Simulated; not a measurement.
# CeSn3, r2SCAN: a self-consistent calculation at fixed positions

Program: an electronic-structure code (development build), plane waves with its own PAW datasets. The cell is a known structure type with other elements put in, at an estimated volume. It was generated, and needn't be a real material.

## Input

Lengths are in Å, energies in eV and positions fractional. Keys for the starting density, mixing and convergence are left out.

```yaml
crystal:
  lattice:
    - [4.761653, 0.0, 0.0]
    - [0.0, 4.761653, 0.0]
    - [0.0, 0.0, 4.761653]
  atoms:
    - { symbol: Ce, position: [0.0, 0.0, 0.0] }
    - { symbol: Sn, position: [0.0, 0.5, 0.5] }
    - { symbol: Sn, position: [0.5, 0.0, 0.5] }
    - { symbol: Sn, position: [0.5, 0.5, 0.0] }
kpoints:
  mp_grid: { grid: [4, 4, 4], shift: [0.0, 0.0, 0.0] }
magnetization:
  spin_polarized: false
scf:
  occupations: { method: fermi_dirac }
  lower_state_search: standard
hamiltonian:
  pseudopotentials: { kind: paw }
  xc: r2scan
basis:
  ecutwfc: 500
```

## Result

- Free energy: -24707.6827 eV per cell, -6176.9207 eV per atom (its zero depends on the PAW datasets)
- Energy extrapolated to zero smearing: -24707.5985 eV per cell
- Valence electrons: 54
- k-points at the start of the run: 10
- Spin: not polarised

Electrons near each atom are the smooth valence density's integral over a sphere (radii in Å: Ce 1.40, Sn 1.40). The spheres may overlap, only waves up to 11 Å⁻¹ are summed, and the values aren't ionic charges.

| Atom | Electrons |
|---|---|
| Ce 1 | 9.31 |
| Sn 2 | 12.21 |
| Sn 3 | 12.21 |
| Sn 4 | 12.21 |

Long-wave Fourier components of the smooth valence density, as its integral over the cell times exp(-iG·r), in electrons:

| h k l | d, Å | Re | Im |
|---|---|---|---|
| 0 0 1 | 4.762 | -3.08 | 0.00 |
| 0 1 0 | 4.762 | -3.08 | 0.00 |
| 1 0 0 | 4.762 | -3.08 | 0.00 |
| 0 1 1 | 3.367 | -3.62 | 0.00 |
| 0 1 -1 | 3.367 | -3.62 | 0.00 |
| 1 0 1 | 3.367 | -3.62 | 0.00 |
| 1 0 -1 | 3.367 | -3.62 | 0.00 |
| 1 1 0 | 3.367 | -3.62 | 0.00 |
| 1 -1 0 | 3.367 | -3.62 | 0.00 |
| 1 1 1 | 2.749 | 26.3 | 0.00 |
| 1 1 -1 | 2.749 | 26.3 | 0.00 |
| 1 -1 1 | 2.749 | 26.3 | 0.00 |
| 1 -1 -1 | 2.749 | 26.3 | 0.00 |
| 0 0 2 | 2.381 | 22.1 | 0.00 |

This state isn't known to be the ground state.
